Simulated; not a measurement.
# Rh6La8, PBE +U: a self-consistent calculation at fixed positions

Program: an electronic-structure code (development build), plane waves with its own PAW datasets. The cell matches entry 1541074 of the Crystallography Open Database, at 1.020 times its volume per atom.

## Input

Lengths are in Å, energies in eV and positions fractional. Keys for the starting density, mixing and convergence are left out.

```yaml
crystal:
  lattice:
    - [-4.509591, 4.509591, 4.509591]
    - [4.509591, -4.509591, 4.509591]
    - [4.509591, 4.509591, -4.509591]
  atoms:
    - { symbol: Rh, position: [0.25, 0.625, 0.375] }
    - { symbol: Rh, position: [0.375, 0.25, 0.625] }
    - { symbol: Rh, position: [0.75, 0.875, 0.125] }
    - { symbol: Rh, position: [0.125, 0.75, 0.875] }
    - { symbol: Rh, position: [0.625, 0.375, 0.25] }
    - { symbol: Rh, position: [0.875, 0.125, 0.75] }
    - { symbol: La, position: [0.114, 0.114, 0.114] }
    - { symbol: La, position: [0.886, 0.5, 0.0] }
    - { symbol: La, position: [0.5, 0.0, 0.386] }
    - { symbol: La, position: [0.0, 0.886, 0.5] }
    - { symbol: La, position: [0.386, 0.5, 0.0] }
    - { symbol: La, position: [0.614, 0.614, 0.614] }
    - { symbol: La, position: [0.0, 0.386, 0.5] }
    - { symbol: La, position: [0.5, 0.0, 0.886] }
kpoints:
  mp_grid: { grid: [3, 3, 3], shift: [0.0, 0.0, 0.0] }
magnetization:
  spin_polarized: false
scf:
  occupations: { method: gaussian, width: 0.2033 }
  lower_state_search: "off"
hamiltonian:
  pseudopotentials: { kind: paw }
  xc: pbe
  hubbard:
    projectors: all-electron-ortho-atomic
    sites: [{ species: Rh, l: d, u_eff: 1.37 }]
basis:
  ecutwfc: 420
```

## Result

- Free energy: -88422.3238 eV per cell, -6315.8803 eV per atom (its zero depends on the PAW datasets)
- Energy extrapolated to zero smearing: -88422.2111 eV per cell
- Valence electrons: 190
- k-points at the start of the run: 4
- Spin: not polarised

Electrons near each atom are the smooth valence density's integral over a sphere (radii in Å: Rh 1.40, La 1.40). The spheres may overlap, only waves up to 11 Å⁻¹ are summed, and the values aren't ionic charges.

| Atom | Electrons |
|---|---|
| Rh 1 | 16.32 |
| Rh 2 | 16.32 |
| Rh 3 | 16.32 |
| Rh 4 | 16.32 |
| Rh 5 | 16.32 |
| Rh 6 | 16.32 |
| La 7 | 8.28 |
| La 8 | 8.28 |
| La 9 | 8.28 |
| La 10 | 8.28 |
| La 11 | 8.28 |
| La 12 | 8.28 |
| La 13 | 8.28 |
| La 14 | 8.28 |

Eigenvalues of the Hubbard occupation matrices (for one spin):

- Rh 1 4d: 0.82 0.84 0.84 0.87 0.87
- Rh 2 4d: 0.82 0.84 0.84 0.87 0.87
- Rh 3 4d: 0.82 0.84 0.84 0.87 0.87
- Rh 4 4d: 0.82 0.84 0.84 0.87 0.87
- Rh 5 4d: 0.82 0.84 0.84 0.87 0.87
- Rh 6 4d: 0.82 0.84 0.84 0.87 0.87

Long-wave Fourier components of the smooth valence density, as its integral over the cell times exp(-iG·r), in electrons:

| h k l | d, Å | Re | Im |
|---|---|---|---|
| 0 1 1 | 3.682 | 15.7 | 24.7 |
| 0 1 -2 | 3.682 | 15.7 | 24.7 |
| 0 2 -1 | 3.682 | -15.7 | 24.7 |
| 1 0 1 | 3.682 | 15.7 | 24.7 |
| 1 0 -2 | 3.682 | -15.7 | -24.7 |
| 1 1 0 | 3.682 | 15.7 | 24.7 |
| 1 1 -2 | 3.682 | -15.7 | -24.7 |
| 1 -2 0 | 3.682 | 15.7 | 24.7 |
| 1 -2 1 | 3.682 | -15.7 | -24.7 |
| 2 0 -1 | 3.682 | 15.7 | -24.7 |
| 2 -1 0 | 3.682 | -15.7 | 24.7 |
| 2 -1 -1 | 3.682 | -15.7 | 24.7 |
| 0 0 2 | 3.189 | -2.48 | 0.00 |
| 0 2 0 | 3.189 | -2.48 | 0.00 |

This state isn't known to be the ground state.
